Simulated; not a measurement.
# Pt2CdSr2, a composed functional: a self-consistent calculation at fixed positions

Program: an electronic-structure code (development build), plane waves with its own PAW datasets. The cell matches entry 2241454 of the Crystallography Open Database, at 1.004 times its volume per atom.

## Input

Lengths are in Å, energies in eV and positions fractional. Keys for the starting density, mixing and convergence are left out.

```yaml
crystal:
  lattice:
    - [-2.282502, 2.971067, 4.599145]
    - [4.565004, 0.0, 0.0]
    - [2.282502, 2.971067, -4.599145]
  atoms:
    - { symbol: Pt, position: [0.73034, 0.5, 0.73034] }
    - { symbol: Pt, position: [0.26966, 0.5, 0.26966] }
    - { symbol: Cd, position: [0.0, 0.0, 0.0] }
    - { symbol: Sr, position: [0.69995, 0.19995, 0.30005] }
    - { symbol: Sr, position: [0.30005, 0.80005, 0.69995] }
kpoints:
  mp_grid: { grid: [2, 3, 2], shift: [0, 0, 0] }
magnetization:
  spin_polarized: false
scf:
  occupations: { method: fermi_dirac, width: 0.0607 }
hamiltonian:
  pseudopotentials: { kind: paw }
  xc: { preset: r2scan0, exx: 0.39 }
basis:
  ecutwfc: 500
```

## Result

The hybrid ran on the mesh above. Its free energy and density were then corrected to a 4×5×4 mesh, by adding the change that an r2SCAN run showed between the two meshes.

- Free energy: -40444.0230 eV per cell, -8088.8046 eV per atom (its zero depends on the PAW datasets)
- Valence electrons: 76
- k-points at the start of the run: 6
- Spin: not polarised

Electrons near each atom are the smooth valence density's integral over a sphere (radii in Å: Pt 1.40, Cd 1.40, Sr 1.40). The spheres may overlap, only waves up to 11 Å⁻¹ are summed, and the values aren't ionic charges.

| Atom | Electrons |
|---|---|
| Pt 1 | 17.03 |
| Pt 2 | 17.03 |
| Cd 3 | 18.85 |
| Sr 4 | 8.03 |
| Sr 5 | 8.03 |

Long-wave Fourier components of the smooth valence density, as its integral over the cell times exp(-iG·r), in electrons:

| h k l | d, Å | Re | Im |
|---|---|---|---|
| 0 0 1 | 4.991 | 8.93 | 0.00 |
| 1 0 0 | 4.991 | 8.93 | 0.00 |
| 1 0 -1 | 4.599 | 34.9 | 0.00 |
| 0 1 0 | 4.089 | -7.69 | 0.00 |
| 1 -1 -1 | 4.089 | -7.72 | 0.00 |
| 0 1 1 | 3.620 | 6.93 | 0.00 |
| 1 -1 0 | 3.620 | 6.93 | 0.00 |
| 1 0 1 | 2.971 | 1.54 | 0.00 |
| 0 1 -1 | 2.845 | 22.5 | 0.00 |
| 1 1 0 | 2.845 | 22.5 | 0.00 |
| 1 -1 -2 | 2.845 | 22.6 | 0.00 |
| 2 -1 -1 | 2.845 | 22.6 | 0.00 |
| 1 0 -2 | 2.725 | 16.7 | 0.00 |
| 2 0 -1 | 2.725 | 16.7 | 0.00 |

This state isn't known to be the ground state.
